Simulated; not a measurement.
# O8Cu4Ag4, PBE +U: a self-consistent calculation at fixed positions

Program: an electronic-structure code (development build), plane waves with its own PAW datasets. The cell matches entry 1509290 of the Crystallography Open Database, at 1.006 times its volume per atom.

## Input

Lengths are in Å, energies in eV and positions fractional. Keys for the starting density, mixing and convergence are left out.

```yaml
crystal:
  lattice:
    - [3.98491409, 0.0, 5.78742414]
    - [0.0, 2.81170647, 0.0]
    - [7.76950586, 0.0, -5.78742414]
  atoms:
    - { symbol: O, position: [0.3265, 0.504, 0.9704], spin: 0.0 }
    - { symbol: O, position: [0.8265, 0.504, 0.4704], spin: 0.0 }
    - { symbol: O, position: [0.4235, 0.004, 0.2796], spin: 0.0 }
    - { symbol: O, position: [0.9235, 0.004, 0.7796], spin: 0.0 }
    - { symbol: O, position: [0.1735, 0.496, 0.5296], spin: 0.0 }
    - { symbol: O, position: [0.6735, 0.496, 0.0296], spin: 0.0 }
    - { symbol: O, position: [0.0765, 0.996, 0.2204], spin: 0.0 }
    - { symbol: O, position: [0.5765, 0.996, 0.7204], spin: 0.0 }
    - { symbol: Cu, position: [0.0, 0.0, 0.5], spin: 1.0 }
    - { symbol: Cu, position: [0.5, 0.0, 0.0], spin: 1.0 }
    - { symbol: Cu, position: [0.25, 0.5, 0.25], spin: -1.0 }
    - { symbol: Cu, position: [0.75, 0.5, 0.75], spin: -1.0 }
    - { symbol: Ag, position: [0.0, 0.0, 0.0], spin: 0.0 }
    - { symbol: Ag, position: [0.5, 0.0, 0.5], spin: 0.0 }
    - { symbol: Ag, position: [0.25, 0.5, 0.75], spin: 0.0 }
    - { symbol: Ag, position: [0.75, 0.5, 0.25], spin: 0.0 }
kpoints:
  mp_grid: { grid: [3, 6, 2], shift: [0.0, 0.0, 0.0] }
magnetization:
  spin_polarized: true
scf:
  occupations: { method: methfessel_paxton, width: 0.215 }
hamiltonian:
  pseudopotentials: { kind: paw }
  xc: pbe
  hubbard:
    projectors: all-electron-ortho-atomic
    sites: [{ species: Cu, l: d, u: 4.47, j: 0.43 }]
basis:
  ecutwfc: 420
```

## Result

- Free energy: -61383.5564 eV per cell, -3836.4723 eV per atom (its zero depends on the PAW datasets)
- Energy extrapolated to zero smearing: -61383.5640 eV per cell
- Valence electrons: 200
- k-points at the start of the run: 20
- Spin: collinear, with every site's spin moment under 0.01 μB

Electrons near each atom are the smooth valence density's integral over a sphere (radii in Å: O 0.95, Cu 1.40, Ag 1.40). The spheres may overlap, only waves up to 11 Å⁻¹ are summed, and the values aren't ionic charges.

| Atom | Electrons |
|---|---|
| O 1 | 5.58 |
| O 2 | 5.58 |
| O 3 | 5.58 |
| O 4 | 5.58 |
| O 5 | 5.58 |
| O 6 | 5.58 |
| O 7 | 5.58 |
| O 8 | 5.58 |
| Cu 9 | 19.51 |
| Cu 10 | 19.51 |
| Cu 11 | 19.51 |
| Cu 12 | 19.51 |
| Ag 13 | 17.99 |
| Ag 14 | 17.99 |
| Ag 15 | 17.99 |
| Ag 16 | 17.99 |

Long-wave Fourier components of the smooth valence density, as its integral over the cell times exp(-iG·r), in electrons:

| h k l | d, Å | Re | Im |
|---|---|---|---|
| 1 0 1 | 5.586 | -15.5 | 0.00 |
| 1 0 -3 | 2.975 | -37.2 | 0.00 |
| 2 0 -2 | 2.894 | 97.7 | 0.00 |
| 2 0 2 | 2.793 | 75.7 | 0.00 |
| 1 1 -1 | 2.529 | 9.77 | 0.00 |
| 1 -1 -1 | 2.529 | 9.77 | 0.00 |
| 1 1 1 | 2.511 | 0.74 | 0.00 |
| 1 -1 1 | 2.511 | -0.74 | 0.00 |
| 0 1 2 | 2.431 | 66.3 | 0.00 |
| 0 1 -2 | 2.431 | 66.3 | 0.00 |
| 0 0 4 | 2.420 | 116 | 0.00 |
| 3 0 -1 | 2.295 | 17.7 | 0.00 |
| 2 1 0 | 2.195 | 102 | 0.00 |
| 2 -1 0 | 2.195 | 102 | 0.00 |

This state isn't known to be the ground state.
